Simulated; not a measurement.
# Dy2Cs2Se6Cd2, r2SCAN: a self-consistent calculation at fixed positions

Program: an electronic-structure code (development build), plane waves with its own PAW datasets. The cell is a known structure type with other elements put in, then strained and with its atoms displaced. It was generated, and needn't be a real material.

## Input

Lengths are in Å, energies in eV and positions fractional. Keys for the starting density, mixing and convergence are left out.

```yaml
crystal:
  lattice:
    - [4.165487, 0.005389, -0.00648]
    - [2.072453, -8.285354, 0.041914]
    - [0.017125, 0.062489, -10.901956]
  atoms:
    - { symbol: Dy, position: [0.001295, 0.988619, 0.994771], spin: 5.0 }
    - { symbol: Dy, position: [0.012399, 0.999218, 0.503143], spin: -5.0 }
    - { symbol: Cs, position: [0.726357, 0.523809, 0.7444] }
    - { symbol: Cs, position: [0.274681, 0.477984, 0.251512] }
    - { symbol: Se, position: [0.368163, 0.240979, 0.939605] }
    - { symbol: Se, position: [0.617589, 0.76566, 0.438528] }
    - { symbol: Se, position: [0.621909, 0.767272, 0.06461] }
    - { symbol: Se, position: [0.374561, 0.236329, 0.555965] }
    - { symbol: Se, position: [0.040242, 0.89595, 0.748131] }
    - { symbol: Se, position: [0.948269, 0.104286, 0.2492] }
    - { symbol: Cd, position: [0.463331, 0.085803, 0.753195] }
    - { symbol: Cd, position: [0.545886, 0.927267, 0.249635] }
kpoints:
  mp_grid: { grid: [5, 2, 2], shift: [0.0, 0.5, 0.5] }
magnetization:
  spin_polarized: true
scf:
  occupations: { method: fermi_dirac }
hamiltonian:
  pseudopotentials: { kind: paw }
  xc: r2scan
basis:
  ecutwfc: 500
```

## Result

- Free energy: -82031.4241 eV per cell, -6835.9520 eV per atom (its zero depends on the PAW datasets)
- Energy extrapolated to zero smearing: -82031.4120 eV per cell
- Valence electrons: 194
- k-points at the start of the run: 10
- Spin: collinear
- Total spin moment of the cell: about -0.1 μB

Electrons near each atom are the smooth valence density's integral over a sphere (radii in Å: Dy 1.40, Cs 1.40, Se 1.40, Cd 1.40). The spheres may overlap, only waves up to 11 Å⁻¹ are summed, and the values aren't ionic charges. The spin moments are the program's own, from other spheres that don't overlap.

| Atom | Electrons | Spin moment, μB |
|---|---|---|
| Dy 1 | 17.65 | 4.88 |
| Dy 2 | 17.65 | -4.89 |
| Cs 3 | 6.67 | 0.00 |
| Cs 4 | 6.67 | 0.00 |
| Se 5 | 15.15 | 0.01 |
| Se 6 | 15.15 | -0.01 |
| Se 7 | 15.20 | 0.00 |
| Se 8 | 15.14 | -0.01 |
| Se 9 | 15.24 | 0.00 |
| Se 10 | 15.22 | 0.00 |
| Cd 11 | 19.02 | 0.00 |
| Cd 12 | 19.06 | 0.00 |

Long-wave Fourier components of the smooth valence density, as the integral over the cell of the density times exp(-iG·r), in electrons:

| h k l | d, Å | Re | Im |
|---|---|---|---|
| 0 0 1 | 10.901 | -0.32 | 0.09 |
| 0 1 0 | 8.288 | 84.1 | 0.01 |
| 0 1 -1 | 6.633 | -19.0 | 1.00 |
| 0 1 1 | 6.562 | 19.4 | 0.58 |
| 0 0 2 | 5.451 | -0.82 | 0.47 |
| 0 1 -2 | 4.578 | -6.47 | 0.71 |
| 0 1 2 | 4.531 | -3.70 | 1.63 |
| 0 2 0 | 4.144 | 11.9 | 2.41 |
| 1 0 0 | 4.042 | -14.1 | -0.51 |
| 1 1 0 | 4.037 | -16.1 | 2.36 |
| 0 2 -1 | 3.888 | -7.27 | 3.20 |
| 0 2 1 | 3.859 | 7.19 | 1.67 |
| 1 0 1 | 3.797 | 19.8 | 2.52 |
| 1 1 1 | 3.787 | -20.0 | 3.55 |

A later search on this cell and these settings reached a state 1.5 meV per atom lower, so the state above isn't the ground state. An open f shell has many self-consistent states, and a run often ends in a higher one.
